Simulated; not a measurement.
# Cs2O4H6, a composed functional: a self-consistent calculation at fixed positions

Program: an electronic-structure code (development build), plane waves with its own PAW datasets. The cell is a known structure type with other elements put in, then strained and with its atoms displaced. It was generated, and needn't be a real material.

## Input

Lengths are in Å, energies in eV and positions fractional. Keys for the starting density, mixing and convergence are left out.

```yaml
crystal:
  lattice:
    - [0.0043, 4.226567, 0.005413]
    - [4.240647, 0.0043, 0.012223]
    - [2.1009, 2.105879, -7.476968]
  atoms:
    - { symbol: Cs, position: [0.889845, 0.117319, 0.741218] }
    - { symbol: Cs, position: [0.152642, 0.862856, 0.246418] }
    - { symbol: O, position: [0.737121, 0.440841, 0.08067] }
    - { symbol: O, position: [0.465755, 0.706728, 0.600516] }
    - { symbol: O, position: [0.297351, 0.557757, 0.914472] }
    - { symbol: O, position: [0.541578, 0.296635, 0.422694] }
    - { symbol: H, position: [0.676151, 0.38955, 0.216288] }
    - { symbol: H, position: [0.384601, 0.643759, 0.739352] }
    - { symbol: H, position: [0.517613, 0.509533, 0.990775] }
    - { symbol: H, position: [0.5135, 0.983105, 0.502722] }
    - { symbol: H, position: [0.014087, 0.472155, 0.012319] }
    - { symbol: H, position: [0.508439, 0.55404, 0.498154] }
kpoints:
  mp_grid: { grid: [5, 5, 3], shift: [0.5, 0.5, 0.0] }
magnetization:
  spin_polarized: false
scf:
  occupations: { method: fermi_dirac }
  lower_state_search: "off"
hamiltonian:
  pseudopotentials: { kind: paw }
  xc:
    exchange: { pbe: { weight: 1.0, kappa: 1.27, mu: 0.1563 } }
    correlation: pbe
basis:
  ecutwfc: 420
```

## Result

- Free energy: -13574.7159 eV per cell, -1131.2263 eV per atom (its zero depends on the PAW datasets)
- Energy extrapolated to zero smearing: -13574.7159 eV per cell
- Valence electrons: 48
- k-points at the start of the run: 38
- Spin: not polarised

Electrons near each atom are the smooth valence density's integral over a sphere (radii in Å: Cs 1.40, O 0.95, H 0.66). The spheres may overlap, only waves up to 11 Å⁻¹ are summed, and the values aren't ionic charges.

| Atom | Electrons |
|---|---|
| Cs 1 | 6.73 |
| Cs 2 | 6.72 |
| O 3 | 5.95 |
| O 4 | 5.97 |
| O 5 | 5.81 |
| O 6 | 5.69 |
| H 7 | 0.97 |
| H 8 | 0.99 |
| H 9 | 0.73 |
| H 10 | 0.75 |
| H 11 | 0.88 |
| H 12 | 0.78 |

Long-wave Fourier components of the smooth valence density, as its integral over the cell times exp(-iG·r), in electrons:

| h k l | d, Å | Re | Im |
|---|---|---|---|
| 0 0 1 | 7.486 | 0.09 | 0.86 |
| 0 1 0 | 4.086 | -8.26 | 0.57 |
| 0 1 1 | 4.074 | -8.87 | 0.51 |
| 1 0 0 | 4.070 | -7.89 | -0.20 |
| 1 0 1 | 4.065 | 8.55 | -0.86 |
| 0 0 2 | 3.743 | 2.32 | -1.42 |
| 0 1 -1 | 3.241 | -4.27 | -0.03 |
| 1 0 -1 | 3.229 | 5.58 | 0.50 |
| 0 1 2 | 3.222 | -5.70 | -1.82 |
| 1 0 2 | 3.221 | -3.57 | 0.65 |
| 1 1 1 | 2.997 | 0.41 | 0.07 |
| 1 -1 0 | 2.991 | -1.65 | 0.56 |
| 1 1 0 | 2.788 | 14.8 | -1.52 |
| 1 -1 1 | 2.779 | -16.3 | 1.67 |

This state isn't known to be the ground state.
